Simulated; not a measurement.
# Zn13Co, a composed functional: a self-consistent calculation at fixed positions

Program: an electronic-structure code (development build), plane waves with its own PAW datasets. The cell is strained, with displaced atoms. It was generated, and needn't be a real material.

## Input

Lengths are in Å, energies in eV and positions fractional. Keys for the starting density, mixing and convergence are left out.

```yaml
crystal:
  lattice:
    - [3.626386, 3.685971, 3.891882]
    - [3.587405, -3.655341, 3.898742]
    - [2.917175, 0.019103, -3.872296]
  atoms:
    - { symbol: Zn, position: [0.367467, 0.803413, 0.366871] }
    - { symbol: Zn, position: [0.228055, 0.604904, 0.668223] }
    - { symbol: Zn, position: [0.589198, 0.220621, 0.658002] }
    - { symbol: Zn, position: [0.767666, 0.389581, 0.330614] }
    - { symbol: Co, position: [0.993224, 0.986677, 0.494429] }
    - { symbol: Zn, position: [0.345633, 0.981337, 0.813169] }
    - { symbol: Zn, position: [0.011035, 0.627234, 0.219176] }
    - { symbol: Zn, position: [0.656634, 0.999584, 0.205406] }
    - { symbol: Zn, position: [0.9967, 0.323158, 0.781534] }
    - { symbol: Zn, position: [0.258177, 0.194735, 0.337583] }
    - { symbol: Zn, position: [0.782464, 0.787509, 0.646489] }
    - { symbol: Zn, position: [0.62495, 0.618442, 0.960629] }
    - { symbol: Zn, position: [0.381105, 0.392535, 0.049173] }
    - { symbol: Zn, position: [0.065672, 0.988483, 0.010673] }
kpoints:
  mp_grid: { grid: [3, 3, 4], shift: [0.5, 0.0, 0.0] }
magnetization:
  spin_polarized: false
scf:
  occupations: { method: methfessel_paxton, width: 0.015 }
  lower_state_search: "off"
hamiltonian:
  pseudopotentials: { kind: paw }
  xc: { exchange: { pbe: 0.48, rpbe: 0.52 }, correlation: pbe }
basis:
  ecutwfc: 420
```

## Result

- Free energy: -48310.7667 eV per cell, -3450.7691 eV per atom (its zero depends on the PAW datasets)
- Energy extrapolated to zero smearing: -48310.7666 eV per cell
- Valence electrons: 173
- k-points at the start of the run: 19
- Spin: not polarised

Electrons near each atom are the smooth valence density's integral over a sphere (radii in Å: Zn 1.40, Co 1.39). The spheres may overlap, only waves up to 11 Å⁻¹ are summed, and the values aren't ionic charges.

| Atom | Electrons |
|---|---|
| Zn 1 | 11.64 |
| Zn 2 | 11.53 |
| Zn 3 | 11.50 |
| Zn 4 | 11.42 |
| Co 5 | 17.10 |
| Zn 6 | 11.86 |
| Zn 7 | 11.57 |
| Zn 8 | 11.63 |
| Zn 9 | 11.54 |
| Zn 10 | 11.63 |
| Zn 11 | 11.50 |
| Zn 12 | 11.61 |
| Zn 13 | 11.63 |
| Zn 14 | 11.81 |

Long-wave Fourier components of the smooth valence density, as its integral over the cell times exp(-iG·r), in electrons:

| h k l | d, Å | Re | Im |
|---|---|---|---|
| 1 0 0 | 6.028 | 7.42 | -6.22 |
| 0 1 0 | 5.986 | 14.1 | 1.65 |
| 1 1 0 | 5.225 | 5.50 | -1.43 |
| 0 0 1 | 4.771 | -8.35 | -1.87 |
| 0 1 -1 | 3.947 | -13.1 | -0.95 |
| 1 0 -1 | 3.927 | -13.6 | -3.36 |
| 1 1 -1 | 3.883 | -11.0 | -8.70 |
| 1 -1 0 | 3.671 | 7.85 | -8.31 |
| 1 0 1 | 3.579 | -9.89 | -3.88 |
| 0 1 1 | 3.547 | -12.9 | -2.18 |
| 1 1 1 | 3.248 | -5.36 | -4.98 |
| 2 1 0 | 3.156 | 6.96 | -6.70 |
| 1 2 0 | 3.138 | 7.01 | -4.09 |
| 2 0 0 | 3.014 | -0.15 | -1.30 |

This state isn't known to be the ground state.
